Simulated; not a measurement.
# Rb2Bi2Mn12, PBE: a self-consistent calculation at fixed positions

Program: an electronic-structure code (development build), plane waves with its own PAW datasets. The cell is a known structure type with other elements put in, then strained and with its atoms displaced. It was generated, and needn't be a real material.

## Input

Lengths are in Å, energies in eV and positions fractional. Keys for the starting density, mixing and convergence are left out.

```yaml
crystal:
  lattice:
    - [4.40963, 6.265762, -0.015702]
    - [4.314643, -6.202188, 0.003789]
    - [0.008676, 0.0095, -6.336622]
  atoms:
    - { symbol: Rb, position: [0.252113, 0.757828, 0.55368] }
    - { symbol: Rb, position: [0.743517, 0.253656, 0.450464] }
    - { symbol: Bi, position: [0.495559, 0.992749, 0.004776] }
    - { symbol: Bi, position: [0.996683, 0.490012, 0.002879] }
    - { symbol: Mn, position: [0.427541, 0.566773, 0.845122] }
    - { symbol: Mn, position: [0.069204, 0.933156, 0.851316] }
    - { symbol: Mn, position: [0.57317, 0.424632, 0.145534] }
    - { symbol: Mn, position: [0.929392, 0.065297, 0.146463] }
    - { symbol: Mn, position: [0.685301, 0.923378, 0.74799] }
    - { symbol: Mn, position: [0.812021, 0.571173, 0.750824] }
    - { symbol: Mn, position: [0.923834, 0.68276, 0.250839] }
    - { symbol: Mn, position: [0.568369, 0.807644, 0.254061] }
    - { symbol: Mn, position: [0.31423, 0.067888, 0.240003] }
    - { symbol: Mn, position: [0.187109, 0.425125, 0.256597] }
    - { symbol: Mn, position: [0.069422, 0.30898, 0.753155] }
    - { symbol: Mn, position: [0.420587, 0.182239, 0.75454] }
kpoints:
  mp_grid: { grid: [3, 3, 3], shift: [0.5, 0.5, 0.5] }
magnetization:
  spin_polarized: false
scf:
  occupations: { method: fermi_dirac }
  lower_state_search: "off"
hamiltonian:
  pseudopotentials: { kind: paw }
  xc: pbe
basis:
  ecutwfc: 420
```

## Result

- Free energy: -78075.2884 eV per cell, -4879.7055 eV per atom (its zero depends on the PAW datasets)
- Energy extrapolated to zero smearing: -78074.3865 eV per cell
- Valence electrons: 228
- k-points at the start of the run: 14
- Spin: not polarised

Electrons near each atom are the smooth valence density's integral over a sphere (radii in Å: Rb 1.40, Bi 1.40, Mn 1.40). The spheres may overlap, only waves up to 11 Å⁻¹ are summed, and the values aren't ionic charges.

| Atom | Electrons |
|---|---|
| Rb 1 | 7.62 |
| Rb 2 | 7.62 |
| Bi 3 | 13.55 |
| Bi 4 | 13.50 |
| Mn 5 | 14.02 |
| Mn 6 | 14.07 |
| Mn 7 | 14.05 |
| Mn 8 | 14.05 |
| Mn 9 | 14.25 |
| Mn 10 | 14.25 |
| Mn 11 | 14.27 |
| Mn 12 | 14.30 |
| Mn 13 | 14.41 |
| Mn 14 | 14.24 |
| Mn 15 | 14.34 |
| Mn 16 | 14.28 |

Long-wave Fourier components of the smooth valence density, as its integral over the cell times exp(-iG·r), in electrons:

| h k l | d, Å | Re | Im |
|---|---|---|---|
| 1 0 0 | 7.198 | -0.42 | -0.26 |
| 0 1 0 | 7.098 | 0.57 | -0.33 |
| 0 0 1 | 6.337 | 44.5 | 0.18 |
| 1 -1 0 | 6.233 | 1.80 | -0.52 |
| 1 0 1 | 4.766 | -2.08 | -0.05 |
| 1 0 -1 | 4.747 | 3.02 | -0.95 |
| 0 1 1 | 4.728 | 4.85 | -1.47 |
| 0 1 -1 | 4.726 | -2.15 | -2.19 |
| 1 -1 1 | 4.450 | 7.78 | 0.48 |
| 1 -1 -1 | 4.437 | 9.54 | -3.11 |
| 1 1 0 | 4.362 | -35.2 | -4.09 |
| 2 -1 0 | 3.774 | 1.90 | 0.67 |
| 1 -2 0 | 3.730 | 1.44 | -0.47 |
| 2 0 0 | 3.599 | 33.1 | 2.11 |

This state isn't known to be the ground state.
